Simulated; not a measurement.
# Lu2Sb2As2, r2SCAN: a self-consistent calculation at fixed positions

Program: an electronic-structure code (development build), plane waves with its own PAW datasets. The cell is a known structure type with other elements put in, then strained and with its atoms displaced. It was generated, and needn't be a real material.

## Input

Lengths are in Å, energies in eV and positions fractional. Keys for the starting density, mixing and convergence are left out.

```yaml
crystal:
  lattice:
    - [4.218719, 0.007117, 0.001806]
    - [0.007117, 4.232631, 0.026329]
    - [0.003681, 0.053667, 8.559116]
  atoms:
    - { symbol: Lu, position: [0.975424, 0.529359, 0.281136] }
    - { symbol: Lu, position: [0.511016, 0.977249, 0.696279] }
    - { symbol: Sb, position: [0.955936, 0.001298, 0.982187] }
    - { symbol: Sb, position: [0.416071, 0.497204, 0.97304] }
    - { symbol: As, position: [0.037138, 0.504167, 0.622714] }
    - { symbol: As, position: [0.499958, 0.980206, 0.359056] }
kpoints:
  mp_grid: { grid: [4, 4, 2], shift: [0.5, 0.5, 0.5] }
magnetization:
  spin_polarized: false
scf:
  occupations: { method: cold, width: 0.0846 }
  lower_state_search: "off"
hamiltonian:
  pseudopotentials: { kind: paw }
  xc: r2scan
basis:
  ecutwfc: 500
```

## Result

- Free energy: -52219.0376 eV per cell, -8703.1729 eV per atom (its zero depends on the PAW datasets)
- Energy extrapolated to zero smearing: -52219.0388 eV per cell
- Valence electrons: 110
- k-points at the start of the run: 16
- Spin: not polarised

Electrons near each atom are the smooth valence density's integral over a sphere (radii in Å: Lu 1.40, Sb 1.40, As 1.40). The spheres may overlap, only waves up to 11 Å⁻¹ are summed, and the values aren't ionic charges.

| Atom | Electrons |
|---|---|
| Lu 1 | 22.72 |
| Lu 2 | 22.78 |
| Sb 3 | 13.18 |
| Sb 4 | 13.16 |
| As 5 | 14.00 |
| As 6 | 14.02 |

Long-wave Fourier components of the smooth valence density, as its integral over the cell times exp(-iG·r), in electrons:

| h k l | d, Å | Re | Im |
|---|---|---|---|
| 0 0 1 | 8.559 | -4.18 | 1.90 |
| 0 0 2 | 4.279 | -15.0 | 1.05 |
| 0 1 0 | 4.232 | 0.12 | 8.14 |
| 1 0 0 | 4.219 | 0.52 | -0.86 |
| 0 1 1 | 3.813 | 0.30 | 16.1 |
| 1 0 1 | 3.785 | 7.06 | -21.8 |
| 1 0 -1 | 3.783 | -1.04 | 18.9 |
| 0 1 -1 | 3.775 | -3.33 | -22.0 |
| 0 1 2 | 3.028 | -0.27 | -3.39 |
| 1 0 2 | 3.006 | -0.65 | -8.55 |
| 1 0 -2 | 3.003 | 2.83 | -2.00 |
| 1 1 0 | 2.993 | -37.6 | 7.56 |
| 0 1 -2 | 2.991 | 0.88 | -7.26 |
| 1 -1 0 | 2.983 | -36.2 | 8.05 |

This state isn't known to be the ground state.
